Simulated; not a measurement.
# Si2OK2Sn2, PBE: a self-consistent calculation at fixed positions

Program: an electronic-structure code (development build), plane waves with its own PAW datasets. The cell is a known structure type with other elements put in, at an estimated volume. It was generated, and needn't be a real material.

## Input

Lengths are in Å, energies in eV and positions fractional. Keys for the starting density, mixing and convergence are left out.

```yaml
crystal:
  lattice:
    - [2.726135, 4.721801, 0.0]
    - [-2.726135, 4.721801, 0.0]
    - [0.0, 0.0, 7.350395]
  atoms:
    - { symbol: Si, position: [0.0, 0.0, 0.28] }
    - { symbol: Si, position: [0.0, 0.0, 0.72] }
    - { symbol: O, position: [0.0, 0.0, 0.5] }
    - { symbol: K, position: [0.3333, 0.3334, 0.5] }
    - { symbol: K, position: [0.6667, 0.6666, 0.5] }
    - { symbol: Sn, position: [0.3333, 0.3334, 0.0] }
    - { symbol: Sn, position: [0.6667, 0.6666, 0.0] }
kpoints:
  mp_grid: { grid: [4, 4, 3], shift: [0.0, 0.0, 0.0] }
magnetization:
  spin_polarized: false
scf:
  occupations: { method: fermi_dirac }
  lower_state_search: "off"
hamiltonian:
  pseudopotentials: { kind: paw }
  xc: pbe
basis:
  ecutwfc: 420
```

## Result

- Free energy: -16960.7148 eV per cell, -2422.9593 eV per atom (its zero depends on the PAW datasets)
- Energy extrapolated to zero smearing: -16960.6488 eV per cell
- Valence electrons: 60
- k-points at the start of the run: 14
- Spin: not polarised

Electrons near each atom are the smooth valence density's integral over a sphere (radii in Å: Si 1.40, O 0.95, K 1.40, Sn 1.40). The spheres may overlap, only waves up to 11 Å⁻¹ are summed, and the values aren't ionic charges.

| Atom | Electrons |
|---|---|
| Si 1 | 3.98 |
| Si 2 | 3.98 |
| O 3 | 5.95 |
| K 4 | 7.86 |
| K 5 | 7.86 |
| Sn 6 | 12.05 |
| Sn 7 | 12.05 |

Long-wave Fourier components of the smooth valence density, as its integral over the cell times exp(-iG·r), in electrons:

| h k l | d, Å | Re | Im |
|---|---|---|---|
| 0 0 1 | 7.350 | 2.66 | 0.00 |
| 0 1 0 | 4.722 | -7.62 | 0.00 |
| 1 0 0 | 4.722 | -7.60 | 0.00 |
| 1 1 0 | 4.722 | -7.60 | 0.00 |
| 0 1 1 | 3.973 | -9.53 | 0.00 |
| 0 1 -1 | 3.973 | -9.53 | 0.00 |
| 1 0 1 | 3.973 | -9.52 | 0.00 |
| 1 0 -1 | 3.973 | -9.52 | 0.00 |
| 1 1 1 | 3.973 | -9.52 | 0.00 |
| 1 1 -1 | 3.973 | -9.52 | 0.00 |
| 0 0 2 | 3.675 | 31.8 | 0.00 |
| 0 1 2 | 2.900 | -10.1 | 0.00 |
| 0 1 -2 | 2.900 | -10.1 | 0.00 |
| 1 0 2 | 2.900 | -10.1 | 0.00 |

This state isn't known to be the ground state.
